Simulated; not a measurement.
# NiCr2S4, a composed functional: a self-consistent calculation at fixed positions

Program: an electronic-structure code (development build), plane waves with its own PAW datasets. The cell is a slab in vacuum. It was generated, and needn't be a real material.

## Input

Lengths are in Å, energies in eV and positions fractional. Keys for the starting density, mixing and convergence are left out.

```yaml
crystal:
  lattice:
    - [6.532942, 0.0, 0.0]
    - [-2.75029, -5.739583, 0.0]
    - [0.0, 0.0, 13.811161]
  atoms:
    - { symbol: Ni, position: [0.526758, 0.509256, 0.041757], spin: 2.0 }
    - { symbol: Cr, position: [0.271357, 0.790134, 0.061068], spin: -3.0 }
    - { symbol: Cr, position: [0.832583, 0.303369, 0.032619], spin: 3.0 }
    - { symbol: S, position: [0.672709, 0.926644, 0.1033] }
    - { symbol: S, position: [0.681191, 0.412668, 0.180105] }
    - { symbol: S, position: [0.142161, 0.415466, 0.119622] }
    - { symbol: S, position: [0.144578, 0.8891, 0.1862] }
kpoints:
  mp_grid: { grid: [3, 3, 1], shift: [0.5, 0.5, 0.0] }
magnetization:
  spin_polarized: true
scf:
  occupations: { method: gaussian, width: 0.0643 }
hamiltonian:
  pseudopotentials: { kind: paw }
  xc: { exchange: r2scan, correlation: pbe }
basis:
  ecutwfc: 500
```

## Result

- Free energy: -16229.5307 eV per cell, -2318.5044 eV per atom (its zero depends on the PAW datasets)
- Energy extrapolated to zero smearing: -16229.5288 eV per cell
- Valence electrons: 70
- k-points at the start of the run: 5
- Spin: collinear
- Total spin moment of the cell: about -4.0 μB

Electrons near each atom are the smooth valence density's integral over a sphere (radii in Å: Ni 1.38, Cr 1.40, S 1.32). The spheres may overlap, only waves up to 11 Å⁻¹ are summed, and the values aren't ionic charges. The spin moments are the program's own, from other spheres that don't overlap.

| Atom | Electrons | Spin moment, μB |
|---|---|---|
| Ni 1 | 17.08 | 1.26 |
| Cr 2 | 13.28 | -2.74 |
| Cr 3 | 13.16 | -3.01 |
| S 4 | 5.25 | 0.23 |
| S 5 | 5.08 | 0.53 |
| S 6 | 5.39 | 0.19 |
| S 7 | 5.16 | 0.50 |

Long-wave Fourier components of the smooth valence density, as the integral over the cell of the density times exp(-iG·r), in electrons:

| h k l | d, Å | Re | Im |
|---|---|---|---|
| 0 0 1 | 13.811 | 56.5 | -30.7 |
| 0 0 2 | 6.906 | 30.1 | -40.4 |
| 1 0 0 | 5.891 | -10.1 | 2.39 |
| 0 1 0 | 5.740 | -17.5 | 1.60 |
| 1 -1 0 | 5.455 | -9.12 | -0.98 |
| 1 0 1 | 5.419 | -11.6 | 4.85 |
| 1 0 -1 | 5.419 | -9.23 | 0.86 |
| 0 1 1 | 5.300 | -14.0 | 5.08 |
| 0 1 -1 | 5.300 | -19.0 | -3.72 |
| 1 -1 1 | 5.074 | -10.6 | 6.19 |
| 1 -1 -1 | 5.074 | -4.70 | -1.49 |
| 0 0 3 | 4.604 | 12.8 | -33.3 |
| 1 0 2 | 4.482 | -11.9 | 9.20 |
| 1 0 -2 | 4.482 | -8.46 | -1.36 |

This state isn't known to be the ground state.
